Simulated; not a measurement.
# SnHfPd, revPBE: a self-consistent calculation at fixed positions

Program: an electronic-structure code (development build), plane waves with its own PAW datasets. The cell matches entry 1527754 of the Crystallography Open Database, at 1.003 times its volume per atom.

## Input

Lengths are in Å, energies in eV and positions fractional. Keys for the starting density, mixing and convergence are left out.

```yaml
crystal:
  lattice:
    - [0.0, 3.152515, 3.152515]
    - [3.152515, 0.0, 3.152515]
    - [3.152515, 3.152515, 0.0]
  atoms:
    - { symbol: Sn, position: [0.5, 0.5, 0.5] }
    - { symbol: Hf, position: [0.0, 0.0, 0.0] }
    - { symbol: Pd, position: [0.25, 0.25, 0.25] }
kpoints:
  mp_grid: { grid: [5, 5, 5], shift: [0.0, 0.0, 0.0] }
magnetization:
  spin_polarized: false
scf:
  occupations: { method: fermi_dirac }
  lower_state_search: "off"
hamiltonian:
  pseudopotentials: { kind: paw }
  xc: revpbe
basis:
  ecutwfc: 420
```

## Result

- Free energy: -28740.8503 eV per cell, -9580.2834 eV per atom (its zero depends on the PAW datasets)
- Energy extrapolated to zero smearing: -28740.8473 eV per cell
- Valence electrons: 58
- k-points at the start of the run: 10
- Spin: not polarised

Electrons near each atom are the smooth valence density's integral over a sphere (radii in Å: Sn 1.40, Hf 1.40, Pd 1.40). The spheres may overlap, only waves up to 11 Å⁻¹ are summed, and the values aren't ionic charges.

| Atom | Electrons |
|---|---|
| Sn 1 | 12.46 |
| Hf 2 | 23.92 |
| Pd 3 | 17.66 |

Long-wave Fourier components of the smooth valence density, as its integral over the cell times exp(-iG·r), in electrons:

| h k l | d, Å | Re | Im |
|---|---|---|---|
| 0 1 0 | 3.640 | 9.89 | -13.3 |
| 1 0 0 | 3.640 | 9.89 | -13.3 |
| 1 1 1 | 3.640 | 9.89 | 13.3 |
| 0 0 1 | 3.640 | 9.89 | -13.3 |
| 0 1 1 | 3.152 | 14.3 | 0.00 |
| 1 0 1 | 3.152 | 14.3 | 0.00 |
| 1 1 0 | 3.152 | 14.3 | 0.00 |
| 0 1 -1 | 2.229 | 28.1 | 0.00 |
| 1 0 -1 | 2.229 | 28.1 | 0.00 |
| 1 1 2 | 2.229 | 28.1 | 0.00 |
| 1 2 1 | 2.229 | 28.1 | 0.00 |
| 1 -1 0 | 2.229 | 28.1 | 0.00 |
| 2 1 1 | 2.229 | 28.1 | 0.00 |
| 0 1 2 | 1.901 | 6.58 | 6.67 |

This state isn't known to be the ground state.
